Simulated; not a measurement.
# Re2O4, r2SCAN +U: a self-consistent calculation at fixed positions

Program: an electronic-structure code (development build), plane waves with its own PAW datasets. The cell is a known structure type with other elements put in, at an estimated volume. It was generated, and needn't be a real material.

## Input

Lengths are in Å, energies in eV and positions fractional. Keys for the starting density, mixing and convergence are left out.

```yaml
crystal:
  lattice:
    - [4.74996046, 0.0, 0.0]
    - [0.0, 4.74996046, 0.0]
    - [0.0, 0.0, 3.12239447]
  atoms:
    - { symbol: Re, position: [0.0, 0.0, 0.0], spin: 3.0 }
    - { symbol: Re, position: [0.5, 0.5, 0.5], spin: -3.0 }
    - { symbol: O, position: [0.304, 0.304, 0.0] }
    - { symbol: O, position: [0.696, 0.696, 0.0] }
    - { symbol: O, position: [0.804, 0.196, 0.5] }
    - { symbol: O, position: [0.196, 0.804, 0.5] }
kpoints:
  mp_grid: { grid: [4, 4, 6], shift: [0.0, 0.0, 0.0] }
magnetization:
  spin_polarized: true
scf:
  occupations: { method: fermi_dirac, width: 0.0211 }
hamiltonian:
  pseudopotentials: { kind: paw }
  xc: r2scan
  hubbard:
    projectors: all-electron-ortho-atomic
    sites: [{ species: Re, l: d, u_eff: 2.78 }]
basis:
  ecutwfc: 500
```

## Result

- Free energy: -24030.1402 eV per cell, -4005.0234 eV per atom (its zero depends on the PAW datasets)
- Energy extrapolated to zero smearing: -24030.1402 eV per cell
- Valence electrons: 54
- k-points at the start of the run: 28
- Spin: collinear
- Total spin moment of the cell: about 0.0 μB

Electrons near each atom are the smooth valence density's integral over a sphere (radii in Å: Re 1.40, O 0.95). The spheres may overlap, only waves up to 11 Å⁻¹ are summed, and the values aren't ionic charges. The spin moments are the program's own, from other spheres that don't overlap.

| Atom | Electrons | Spin moment, μB |
|---|---|---|
| Re 1 | 13.78 | 1.52 |
| Re 2 | 13.78 | -1.52 |
| O 3 | 5.82 | -0.06 |
| O 4 | 5.82 | -0.06 |
| O 5 | 5.82 | 0.06 |
| O 6 | 5.82 | 0.06 |

Long-wave Fourier components of the smooth valence density, as its integral over the cell times exp(-iG·r), in electrons:

| h k l | d, Å | Re | Im |
|---|---|---|---|
| 1 1 0 | 3.359 | 19.9 | 0.00 |
| 1 -1 0 | 3.359 | 19.9 | 0.00 |
| 0 1 1 | 2.609 | 8.43 | 0.00 |
| 0 1 -1 | 2.609 | 8.43 | 0.00 |
| 1 0 1 | 2.609 | 8.43 | 0.00 |
| 1 0 -1 | 2.609 | 8.43 | 0.00 |
| 0 2 0 | 2.375 | 0.74 | 0.00 |
| 2 0 0 | 2.375 | 0.74 | 0.00 |
| 1 1 1 | 2.287 | -12.8 | 0.00 |
| 1 1 -1 | 2.287 | -12.8 | 0.00 |
| 1 -1 1 | 2.287 | 12.8 | 0.00 |
| 1 -1 -1 | 2.287 | 12.8 | 0.00 |
| 1 2 0 | 2.124 | 7.81 | 0.00 |
| 1 -2 0 | 2.124 | -7.81 | 0.00 |

This state isn't known to be the ground state.
